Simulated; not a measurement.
# BaSm2CoO5, PBE +U: a self-consistent calculation at fixed positions

Program: an electronic-structure code (development build), plane waves with its own PAW datasets. The cell is strained, with displaced atoms. It was generated, and needn't be a real material.

## Input

Lengths are in Å, energies in eV and positions fractional. Keys for the starting density, mixing and convergence are left out.

```yaml
crystal:
  lattice:
    - [-0.063229, 5.781283, 0.005461]
    - [3.714816, -0.040575, 0.012322]
    - [1.806759, 2.864941, -5.693078]
  atoms:
    - { symbol: Ba, position: [0.995794, 0.988525, 0.998521] }
    - { symbol: Sm, position: [0.71732, 0.192008, 0.590836] }
    - { symbol: Sm, position: [0.303879, 0.795548, 0.414765] }
    - { symbol: Co, position: [0.499612, 0.505507, 0.001655] }
    - { symbol: O, position: [0.49718, 0.991818, 0.001856] }
    - { symbol: O, position: [0.131467, 0.386828, 0.287843] }
    - { symbol: O, position: [0.586842, 0.374475, 0.299956] }
    - { symbol: O, position: [0.902817, 0.673242, 0.702905] }
    - { symbol: O, position: [0.406101, 0.65163, 0.713773] }
kpoints:
  mp_grid: { grid: [4, 5, 3], shift: [0.0, 0.0, 0.5] }
magnetization:
  spin_polarized: true
scf:
  occupations: { method: methfessel_paxton, width: 0.0451 }
hamiltonian:
  pseudopotentials: { kind: paw }
  xc: pbe
  hubbard:
    projectors: all-electron-ortho-atomic
    sites: [{ species: Co, l: d, u_eff: 3.22 }]
basis:
  ecutwfc: 420
```

## Result

- Free energy: -30409.7793 eV per cell, -3378.8644 eV per atom (its zero depends on the PAW datasets)
- Energy extrapolated to zero smearing: -30409.7796 eV per cell
- Valence electrons: 89
- k-points at the start of the run: 31
- Spin: collinear
- Total spin moment of the cell: about 13.0 μB

Electrons near each atom are the smooth valence density's integral over a sphere (radii in Å: Ba 1.40, Sm 1.40, Co 1.39, O 0.95). The spheres may overlap, only waves up to 11 Å⁻¹ are summed, and the values aren't ionic charges. The spin moments are the program's own, from other spheres that don't overlap.

| Atom | Electrons | Spin moment, μB |
|---|---|---|
| Ba 1 | 7.39 | 0.01 |
| Sm 2 | 13.90 | 5.01 |
| Sm 3 | 13.98 | 4.90 |
| Co 4 | 17.17 | 2.25 |
| O 5 | 5.82 | 0.03 |
| O 6 | 5.69 | -0.01 |
| O 7 | 5.69 | -0.01 |
| O 8 | 5.69 | -0.01 |
| O 9 | 5.68 | -0.01 |

Eigenvalues of the Hubbard occupation matrices (spin up; spin down):

- Co 4 3d: 0.91 0.98 0.99 0.99 1.00; 0.09 0.15 0.21 0.97 0.98

Long-wave Fourier components of the smooth valence density, as its integral over the cell times exp(-iG·r), in electrons:

| h k l | d, Å | Re | Im |
|---|---|---|---|
| 0 0 1 | 5.702 | -0.15 | 0.27 |
| 1 0 0 | 5.160 | -21.7 | -0.64 |
| 1 0 1 | 5.152 | -21.8 | 1.46 |
| 0 1 0 | 3.538 | -10.1 | 2.98 |
| 0 1 1 | 3.525 | -10.9 | 2.92 |
| 1 0 -1 | 3.179 | 1.20 | -1.62 |
| 1 0 2 | 3.173 | 1.15 | -1.07 |
| 1 -1 0 | 3.156 | -4.77 | 2.53 |
| 1 1 1 | 3.094 | -5.36 | 0.18 |
| 2 0 1 | 2.890 | 19.0 | -0.67 |
| 0 0 2 | 2.851 | 11.9 | -0.35 |
| 1 -1 1 | 2.767 | 23.4 | -0.82 |
| 1 -1 -1 | 2.756 | 24.0 | 0.00 |
| 1 1 0 | 2.727 | 23.6 | 1.18 |

This state isn't known to be the ground state. An open f shell has many self-consistent states, and a run often ends in a higher one.
